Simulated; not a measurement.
# TiRb2Cl6, r2SCAN +U: a self-consistent calculation at fixed positions

Program: an electronic-structure code (development build), plane waves with its own PAW datasets. The cell is a slab in vacuum. It was generated, and needn't be a real material.

## Input

Lengths are in Å, energies in eV and positions fractional. Keys for the starting density, mixing and convergence are left out.

```yaml
crystal:
  lattice:
    - [7.027317, 0.0, 0.0]
    - [3.610175, 6.101043, 0.0]
    - [0.0, 0.0, 20.38327026]
  atoms:
    - { symbol: Ti, position: [0.14347, 0.205643, 0.48519683] }
    - { symbol: Rb, position: [0.475896, 0.548695, 0.58299135] }
    - { symbol: Rb, position: [0.835807, 0.888607, 0.41700865] }
    - { symbol: Cl, position: [0.320137, 0.333449, 0.42837359] }
    - { symbol: Cl, position: [0.996819, 0.456049, 0.56049275] }
    - { symbol: Cl, position: [0.021307, 0.031165, 0.57280617] }
    - { symbol: Cl, position: [0.32794, 0.820029, 0.45115089] }
    - { symbol: Cl, position: [0.532494, 0.005096, 0.56830455] }
    - { symbol: Cl, position: [0.846234, 0.264883, 0.44890155] }
kpoints:
  mp_grid: { grid: [3, 3, 1], shift: [0.5, 0.5, 0.0] }
magnetization:
  spin_polarized: false
scf:
  occupations: { method: gaussian, width: 0.0385 }
hamiltonian:
  pseudopotentials: { kind: paw }
  xc: r2scan
  hubbard:
    projectors: all-electron-ortho-atomic
    sites: [{ species: Ti, l: d, u_eff: 1.82 }]
efield:
  axis: 3
  dipole_correction: true
  amplitude: -0.042
basis:
  ecutwfc: 500
```

## Result

- Free energy: -15575.9310 eV per cell, -1730.6590 eV per atom (its zero depends on the PAW datasets)
- Energy extrapolated to zero smearing: -15575.9310 eV per cell
- Valence electrons: 72
- k-points at the start of the run: 5
- Spin: not polarised

Electrons near each atom are the smooth valence density's integral over a sphere (radii in Å: Ti 1.40, Rb 1.40, Cl 1.28). The spheres may overlap, only waves up to 11 Å⁻¹ are summed, and the values aren't ionic charges.

| Atom | Electrons |
|---|---|
| Ti 1 | 11.33 |
| Rb 2 | 7.44 |
| Rb 3 | 7.47 |
| Cl 4 | 6.29 |
| Cl 5 | 6.29 |
| Cl 6 | 6.23 |
| Cl 7 | 6.25 |
| Cl 8 | 6.17 |
| Cl 9 | 6.42 |

Eigenvalues of the Hubbard occupation matrices (for one spin):

- Ti 1 3d: 0.17 0.18 0.19 0.33 0.34

Long-wave Fourier components of the smooth valence density, as its integral over the cell times exp(-iG·r), in electrons:

| h k l | d, Å | Re | Im |
|---|---|---|---|
| 0 0 1 | 20.383 | -65.3 | 0.26 |
| 0 0 2 | 10.192 | 47.6 | 0.01 |
| 0 0 3 | 6.794 | -24.4 | -1.07 |
| 1 1 0 | 6.131 | -1.20 | -8.43 |
| 0 1 0 | 6.101 | 6.95 | -11.7 |
| 1 0 0 | 6.048 | 6.89 | -8.30 |
| 1 1 1 | 5.871 | 5.15 | 10.3 |
| 1 1 -1 | 5.871 | -1.88 | 7.51 |
| 0 1 1 | 5.845 | -7.37 | 9.18 |
| 0 1 -1 | 5.845 | -5.50 | 13.9 |
| 1 0 1 | 5.798 | -6.84 | 5.83 |
| 1 0 -1 | 5.798 | -7.03 | 10.7 |
| 1 1 2 | 5.254 | -8.18 | -11.9 |
| 1 1 -2 | 5.254 | 2.67 | -8.17 |

This state isn't known to be the ground state.
